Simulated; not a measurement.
# F6CHg, r2SCAN: a self-consistent calculation at fixed positions

Program: an electronic-structure code (development build), plane waves with its own PAW datasets. The cell is a known structure type with other elements put in, then strained and with its atoms displaced. It was generated, and needn't be a real material.

## Input

Lengths are in Å, energies in eV and positions fractional. Keys for the starting density, mixing and convergence are left out.

```yaml
crystal:
  lattice:
    - [5.085057, -0.003504, -0.050374]
    - [-2.545563, 4.41746, -0.045609]
    - [-0.044687, -3.019604, 4.730512]
  atoms:
    - { symbol: F, position: [0.24224, 0.849262, 0.779312] }
    - { symbol: F, position: [0.933619, 0.169606, 0.789103] }
    - { symbol: F, position: [0.613833, 0.54609, 0.783418] }
    - { symbol: F, position: [0.771083, 0.140087, 0.207315] }
    - { symbol: F, position: [0.088944, 0.844346, 0.226581] }
    - { symbol: F, position: [0.370132, 0.434806, 0.203594] }
    - { symbol: C, position: [0.994473, 0.996345, 0.994093] }
    - { symbol: Hg, position: [0.495911, 0.007309, 0.501986] }
kpoints:
  mp_grid: { grid: [4, 5, 4], shift: [0.0, 0.0, 0.0] }
magnetization:
  spin_polarized: false
scf:
  occupations: { method: tetrahedron }
  lower_state_search: "off"
hamiltonian:
  pseudopotentials: { kind: paw }
  xc: r2scan
basis:
  ecutwfc: 500
```

## Result

- Free energy: -18925.3508 eV per cell, -2365.6689 eV per atom (its zero depends on the PAW datasets)
- Valence electrons: 66
- k-points at the start of the run: 42
- Spin: not polarised

Electrons near each atom are the smooth valence density's integral over a sphere (radii in Å: F 0.96, C 1.06, Hg 1.40). The spheres may overlap, only waves up to 11 Å⁻¹ are summed, and the values aren't ionic charges.

| Atom | Electrons |
|---|---|
| F 1 | 6.58 |
| F 2 | 6.59 |
| F 3 | 6.60 |
| F 4 | 6.58 |
| F 5 | 6.62 |
| F 6 | 6.59 |
| C 7 | 2.89 |
| Hg 8 | 18.42 |

Long-wave Fourier components of the smooth valence density, as its integral over the cell times exp(-iG·r), in electrons:

| h k l | d, Å | Re | Im |
|---|---|---|---|
| 0 0 1 | 4.681 | -4.75 | 0.41 |
| 0 1 -1 | 4.250 | -9.40 | 0.35 |
| 1 -1 0 | 4.208 | -9.72 | -0.53 |
| 1 0 0 | 4.161 | -9.56 | -1.60 |
| 1 0 -1 | 3.787 | 18.8 | 1.40 |
| 1 -1 1 | 3.732 | 18.3 | 1.85 |
| 0 1 0 | 3.684 | 18.7 | -1.27 |
| 0 1 -2 | 2.792 | 13.0 | -0.92 |
| 1 -1 -1 | 2.748 | 13.1 | 2.23 |
| 1 0 1 | 2.701 | 11.4 | -0.20 |
| 1 -2 1 | 2.549 | -1.67 | 1.72 |
| 1 1 -1 | 2.545 | -1.71 | -0.21 |
| 2 -1 0 | 2.542 | -2.80 | 2.19 |
| 1 0 -2 | 2.404 | -10.6 | -0.39 |

This state isn't known to be the ground state.
